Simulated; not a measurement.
# S2B2Zr2, PBE: a self-consistent calculation at fixed positions

Program: an electronic-structure code (development build), plane waves with its own PAW datasets. The cell is a known structure type with other elements put in, then strained and with its atoms displaced. It was generated, and needn't be a real material.

## Input

Lengths are in Å, energies in eV and positions fractional. Keys for the starting density, mixing and convergence are left out.

```yaml
crystal:
  lattice:
    - [3.364302, -0.00676, 0.017752]
    - [-0.00676, 3.320713, -0.004442]
    - [0.040348, -0.010097, 7.522496]
  atoms:
    - { symbol: S, position: [0.011376, 0.510879, 0.612908] }
    - { symbol: S, position: [0.52848, 0.008848, 0.377646] }
    - { symbol: B, position: [0.985111, 0.008458, 0.01502] }
    - { symbol: B, position: [0.516979, 0.500221, 0.998052] }
    - { symbol: Zr, position: [0.984358, 0.488113, 0.276567] }
    - { symbol: Zr, position: [0.510188, 0.991353, 0.735321] }
kpoints:
  mp_grid: { grid: [5, 5, 3], shift: [0.0, 0.5, 0.5] }
magnetization:
  spin_polarized: false
scf:
  occupations: { method: fermi_dirac }
  lower_state_search: "off"
hamiltonian:
  pseudopotentials: { kind: paw }
  xc: pbe
basis:
  ecutwfc: 420
```

## Result

- Free energy: -10486.4794 eV per cell, -1747.7466 eV per atom (its zero depends on the PAW datasets)
- Energy extrapolated to zero smearing: -10486.4384 eV per cell
- Valence electrons: 42
- k-points at the start of the run: 38
- Spin: not polarised

Electrons near each atom are the smooth valence density's integral over a sphere (radii in Å: S 1.32, B 1.15, Zr 1.40). The spheres may overlap, only waves up to 11 Å⁻¹ are summed, and the values aren't ionic charges.

| Atom | Electrons |
|---|---|
| S 1 | 5.72 |
| S 2 | 5.77 |
| B 3 | 2.43 |
| B 4 | 2.43 |
| Zr 5 | 10.45 |
| Zr 6 | 10.27 |

Long-wave Fourier components of the smooth valence density, as its integral over the cell times exp(-iG·r), in electrons:

| h k l | d, Å | Re | Im |
|---|---|---|---|
| 0 0 1 | 7.522 | -5.13 | -0.35 |
| 0 0 2 | 3.761 | -10.2 | 0.83 |
| 1 0 0 | 3.364 | 0.05 | 1.78 |
| 0 1 0 | 3.321 | -0.02 | -0.18 |
| 1 0 1 | 3.083 | 0.11 | -8.63 |
| 1 0 -1 | 3.059 | -1.29 | 8.43 |
| 0 1 -1 | 3.041 | 1.57 | -8.14 |
| 0 1 1 | 3.035 | -0.48 | 8.00 |
| 1 0 2 | 2.521 | -0.19 | -2.01 |
| 0 0 3 | 2.507 | 7.37 | -0.38 |
| 1 0 -2 | 2.494 | 0.95 | 0.81 |
| 0 1 -2 | 2.493 | -0.79 | -0.89 |
| 0 1 2 | 2.486 | -0.02 | 0.98 |
| 1 -1 0 | 2.368 | -10.1 | 0.64 |

This state isn't known to be the ground state.
